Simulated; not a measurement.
# Ge2Si2Zn2, a composed functional: a self-consistent calculation at fixed positions

Program: an electronic-structure code (development build), plane waves with its own PAW datasets. The cell is a known structure type with other elements put in, then strained and with its atoms displaced. It was generated, and needn't be a real material.

## Input

Lengths are in Å, energies in eV and positions fractional. Keys for the starting density, mixing and convergence are left out.

```yaml
crystal:
  lattice:
    - [3.820155, 0.036412, -0.058081]
    - [-1.878543, 3.438407, 0.089415]
    - [-0.125818, 0.151019, 8.285738]
  atoms:
    - { symbol: Ge, position: [0.358314, 0.664175, 0.252762] }
    - { symbol: Ge, position: [0.590489, 0.296915, 0.739403] }
    - { symbol: Si, position: [0.985363, 0.926167, 0.009538] }
    - { symbol: Si, position: [0.923845, 0.977985, 0.489959] }
    - { symbol: Zn, position: [0.303553, 0.595181, 0.729427] }
    - { symbol: Zn, position: [0.696726, 0.297606, 0.261496] }
kpoints:
  mp_grid: { grid: [5, 5, 2], shift: [0.5, 0.0, 0.0] }
magnetization:
  spin_polarized: false
scf:
  occupations: { method: fermi_dirac, width: 0.1153 }
  lower_state_search: "off"
hamiltonian:
  pseudopotentials: { kind: paw }
  xc: { exchange: slater, correlation: none }
basis:
  ecutwfc: 420
```

## Result

- Free energy: -15776.2924 eV per cell, -2629.3821 eV per atom (its zero depends on the PAW datasets)
- Energy extrapolated to zero smearing: -15776.2471 eV per cell
- Valence electrons: 60
- k-points at the start of the run: 26
- Spin: not polarised

Electrons near each atom are the smooth valence density's integral over a sphere (radii in Å: Ge 1.40, Si 1.40, Zn 1.40). The spheres may overlap, only waves up to 11 Å⁻¹ are summed, and the values aren't ionic charges.

| Atom | Electrons |
|---|---|
| Ge 1 | 13.26 |
| Ge 2 | 13.38 |
| Si 3 | 2.76 |
| Si 4 | 2.91 |
| Zn 5 | 11.92 |
| Zn 6 | 11.79 |

Long-wave Fourier components of the smooth valence density, as its integral over the cell times exp(-iG·r), in electrons:

| h k l | d, Å | Re | Im |
|---|---|---|---|
| 0 0 1 | 8.279 | -3.38 | -0.49 |
| 0 0 2 | 4.139 | -37.6 | -2.18 |
| 0 1 0 | 3.454 | -15.8 | -3.77 |
| 1 0 0 | 3.370 | -18.5 | -1.71 |
| 1 -1 0 | 3.315 | -13.2 | 3.05 |
| 0 1 1 | 3.230 | 6.35 | -1.67 |
| 0 1 -1 | 3.148 | -3.75 | 3.25 |
| 1 0 -1 | 3.132 | -1.87 | 2.05 |
| 1 -1 -1 | 3.125 | -4.48 | -6.35 |
| 1 0 1 | 3.111 | 4.50 | -2.38 |
| 1 -1 1 | 3.031 | 6.35 | 4.38 |
| 0 0 3 | 2.760 | 7.05 | 0.29 |
| 0 1 2 | 2.701 | 17.9 | 5.91 |
| 1 -1 -2 | 2.645 | 13.6 | -2.41 |

This state isn't known to be the ground state.
